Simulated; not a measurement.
# PtCoF6Cl, PBE +U: a self-consistent calculation at fixed positions

Program: an electronic-structure code (development build), plane waves with its own PAW datasets. The cell is a crystal's, with a point defect. It was generated, and needn't be a real material.

## Input

Lengths are in Å, energies in eV and positions fractional. Keys for the starting density, mixing and convergence are left out.

```yaml
crystal:
  lattice:
    - [5.518521, -0.024263, -0.071137]
    - [-2.780273, 4.968112, 0.070773]
    - [-0.051485, -3.266557, 5.167751]
  atoms:
    - { symbol: Pt, position: [0.977098, 0.961436, 0.980282] }
    - { symbol: Co, position: [0.491078, 0.975475, 0.481227] }
    - { symbol: F, position: [0.206706, 0.885593, 0.75692] }
    - { symbol: F, position: [0.902027, 0.098217, 0.750617] }
    - { symbol: F, position: [0.680755, 0.561925, 0.756042] }
    - { symbol: F, position: [0.758465, 0.119216, 0.243318] }
    - { symbol: F, position: [0.155102, 0.911533, 0.254971] }
    - { symbol: F, position: [0.324024, 0.447544, 0.226846] }
    - { symbol: Cl, position: [0.323888, 0.621236, 0.93517] }
kpoints:
  mp_grid: { grid: [4, 4, 4], shift: [0.0, 0.5, 0.0] }
magnetization:
  spin_polarized: true
scf:
  occupations: { method: fermi_dirac }
hamiltonian:
  pseudopotentials: { kind: paw }
  xc: pbe
  hubbard:
    projectors: all-electron-ortho-atomic
    sites: [{ species: Co, l: d, u: 4.4, j: 0.84 }]
basis:
  ecutwfc: 420
```

## Result

- Free energy: -23568.6247 eV per cell, -2618.7361 eV per atom (its zero depends on the PAW datasets)
- Energy extrapolated to zero smearing: -23568.5627 eV per cell
- Valence electrons: 84
- k-points at the start of the run: 32
- Spin: collinear
- Total spin moment of the cell: about 4.0 μB

Electrons near each atom are the smooth valence density's integral over a sphere (radii in Å: Pt 1.40, Co 1.39, F 0.96, Cl 1.28). The spheres may overlap, only waves up to 11 Å⁻¹ are summed, and the values aren't ionic charges. The spin moments are the program's own, from other spheres that don't overlap.

| Atom | Electrons | Spin moment, μB |
|---|---|---|
| Pt 1 | 17.29 | -0.03 |
| Co 2 | 15.53 | 2.63 |
| F 3 | 6.68 | 0.04 |
| F 4 | 6.63 | 0.07 |
| F 5 | 6.80 | 0.04 |
| F 6 | 6.62 | 0.08 |
| F 7 | 6.66 | 0.04 |
| F 8 | 6.63 | 0.10 |
| Cl 9 | 6.01 | 0.64 |

Eigenvalues of the Hubbard occupation matrices (spin up; spin down):

- Co 2 3d: 0.99 1.00 1.00 1.00 1.00; 0.04 0.05 0.08 1.00 1.00

Long-wave Fourier components of the smooth valence density, as its integral over the cell times exp(-iG·r), in electrons:

| h k l | d, Å | Re | Im |
|---|---|---|---|
| 0 0 1 | 5.190 | 6.43 | 2.13 |
| 0 1 -1 | 4.703 | 2.62 | 5.65 |
| 1 -1 0 | 4.659 | 2.84 | 3.92 |
| 1 0 0 | 4.570 | 2.43 | -4.73 |
| 0 1 0 | 4.207 | 31.0 | 8.59 |
| 1 0 -1 | 4.116 | 30.3 | -7.12 |
| 1 -1 1 | 4.056 | 30.9 | 8.06 |
| 1 -1 -1 | 3.077 | 17.5 | -3.91 |
| 0 1 -2 | 3.040 | 17.3 | 0.93 |
| 1 0 1 | 3.002 | 14.9 | 3.89 |
| 1 -2 1 | 2.845 | 12.7 | -2.91 |
| 1 1 -1 | 2.824 | 10.3 | 3.57 |
| 2 -1 0 | 2.759 | 12.8 | -0.89 |
| 0 1 1 | 2.653 | -10.4 | 0.96 |

This state isn't known to be the ground state.
